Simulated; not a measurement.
# B2Mo4, r2SCAN with spin-orbit coupling: a self-consistent calculation at fixed positions

Program: an electronic-structure code (development build), plane waves with its own PAW datasets. The cell is a known structure type with other elements put in, then strained and with its atoms displaced. It was generated, and needn't be a real material.

## Input

Lengths are in Å, energies in eV and positions fractional. Keys for the starting density, mixing and convergence are left out.

```yaml
crystal:
  lattice:
    - [-2.839846, 2.864168, 2.440262]
    - [2.828158, -2.815142, 2.369002]
    - [2.826067, 2.801363, -2.38272]
  atoms:
    - { symbol: B, position: [0.229825, 0.240906, 0.986051] }
    - { symbol: B, position: [0.753711, 0.753557, 0.002215] }
    - { symbol: Mo, position: [0.687464, 0.189485, 0.837662] }
    - { symbol: Mo, position: [0.174424, 0.340401, 0.511592] }
    - { symbol: Mo, position: [0.344877, 0.847501, 0.167383] }
    - { symbol: Mo, position: [0.836668, 0.684958, 0.504317] }
kpoints:
  mp_grid: { grid: [5, 5, 5], shift: [0.0, 0.0, 0.0] }
magnetization:
  noncollinear: true
  spin_orbit: true
scf:
  occupations: { method: fermi_dirac }
hamiltonian:
  pseudopotentials: { kind: paw_fr }
  xc: r2scan
basis:
  ecutwfc: 500
```

## Result

- Free energy: -20162.2663 eV per cell, -3360.3777 eV per atom (its zero depends on the PAW datasets)
- Energy extrapolated to zero smearing: -20162.2096 eV per cell
- Valence electrons: 62
- k-points at the start of the run: 63
- Spin: spinor wavefunctions, with every site's spin moment under 0.01 μB

Electrons near each atom are the smooth valence density's integral over a sphere (radii in Å: B 1.15, Mo 1.40). The spheres may overlap, only waves up to 11 Å⁻¹ are summed, and the values aren't ionic charges.

| Atom | Electrons |
|---|---|
| B 1 | 2.93 |
| B 2 | 2.91 |
| Mo 3 | 12.81 |
| Mo 4 | 12.80 |
| Mo 5 | 12.78 |
| Mo 6 | 12.81 |

Long-wave Fourier components of the smooth valence density, as the integral over the cell of the density times exp(-iG·r), in electrons:

| h k l | d, Å | Re | Im |
|---|---|---|---|
| 1 -1 0 | 4.011 | -5.22 | 0.33 |
| 0 0 1 | 3.992 | -5.82 | 0.98 |
| 1 0 0 | 3.703 | 0.57 | 0.60 |
| 1 0 -1 | 3.672 | 0.19 | -0.97 |
| 0 1 0 | 3.654 | 0.25 | -0.33 |
| 0 1 -1 | 3.630 | -1.20 | 0.70 |
| 1 -1 1 | 2.832 | -13.1 | 0.24 |
| 1 -1 -1 | 2.827 | -12.4 | -0.95 |
| 1 1 -1 | 2.404 | 21.2 | -3.17 |
| 2 -1 0 | 2.263 | 15.7 | -0.33 |
| 2 -1 -1 | 2.255 | -15.8 | -0.24 |
| 1 0 1 | 2.252 | -15.1 | 1.67 |
| 0 1 1 | 2.240 | 15.5 | -2.02 |
| 1 0 -2 | 2.231 | 15.7 | -0.37 |

This state isn't known to be the ground state.
